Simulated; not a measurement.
# Br4Be2, PBE: a self-consistent calculation at fixed positions

Program: an electronic-structure code (development build), plane waves with its own PAW datasets. The cell is strained, with displaced atoms. It was generated, and needn't be a real material.

## Input

Lengths are in Å, energies in eV and positions fractional. Keys for the starting density, mixing and convergence are left out.

```yaml
crystal:
  lattice:
    - [-0.013338, 0.009005, 5.482234]
    - [5.51939, -0.023759, -0.013401]
    - [2.744169, 5.076598, -2.739366]
  atoms:
    - { symbol: Br, position: [0.131843, 0.099542, 0.223553] }
    - { symbol: Br, position: [0.887191, 0.904541, 0.775619] }
    - { symbol: Br, position: [0.372094, 0.32761, 0.778734] }
    - { symbol: Br, position: [0.600859, 0.68591, 0.221449] }
    - { symbol: Be, position: [0.236762, 0.982877, 0.002221] }
    - { symbol: Be, position: [0.746632, 0.993492, 0.997295] }
kpoints:
  mp_grid: { grid: [4, 4, 4], shift: [0.0, 0.5, 0.0] }
magnetization:
  spin_polarized: false
scf:
  occupations: { method: fermi_dirac, width: 0.0385 }
  lower_state_search: "off"
hamiltonian:
  pseudopotentials: { kind: paw }
  xc: pbe
basis:
  ecutwfc: 420
```

## Result

- Free energy: -11323.9494 eV per cell, -1887.3249 eV per atom (its zero depends on the PAW datasets)
- Energy extrapolated to zero smearing: -11323.9494 eV per cell
- Valence electrons: 32
- k-points at the start of the run: 32
- Spin: not polarised

Electrons near each atom are the smooth valence density's integral over a sphere (radii in Å: Br 1.40, Be 1.31). The spheres may overlap, only waves up to 11 Å⁻¹ are summed, and the values aren't ionic charges.

| Atom | Electrons |
|---|---|
| Br 1 | 6.22 |
| Br 2 | 6.27 |
| Br 3 | 6.18 |
| Br 4 | 6.25 |
| Be 5 | 2.76 |
| Be 6 | 2.34 |

Long-wave Fourier components of the smooth valence density, as its integral over the cell times exp(-iG·r), in electrons:

| h k l | d, Å | Re | Im |
|---|---|---|---|
| 0 0 1 | 5.093 | 6.01 | 0.01 |
| 0 1 0 | 4.870 | 6.18 | 0.20 |
| 0 1 1 | 4.835 | 6.06 | -0.17 |
| 1 0 0 | 4.834 | -0.27 | -1.12 |
| 1 0 -1 | 4.821 | 0.31 | -1.16 |
| 1 -1 -1 | 3.899 | 0.78 | -0.42 |
| 1 1 0 | 3.880 | -0.56 | -0.24 |
| 1 -1 0 | 3.108 | 11.6 | 0.38 |
| 1 1 -1 | 3.092 | 11.5 | -0.25 |
| 1 -1 -2 | 3.083 | -11.2 | -0.53 |
| 1 1 1 | 3.081 | -11.5 | 0.11 |
| 0 1 -1 | 2.903 | -0.56 | 0.26 |
| 1 0 1 | 2.891 | -0.28 | 0.39 |
| 1 0 -2 | 2.882 | 0.16 | 0.28 |

This state isn't known to be the ground state.
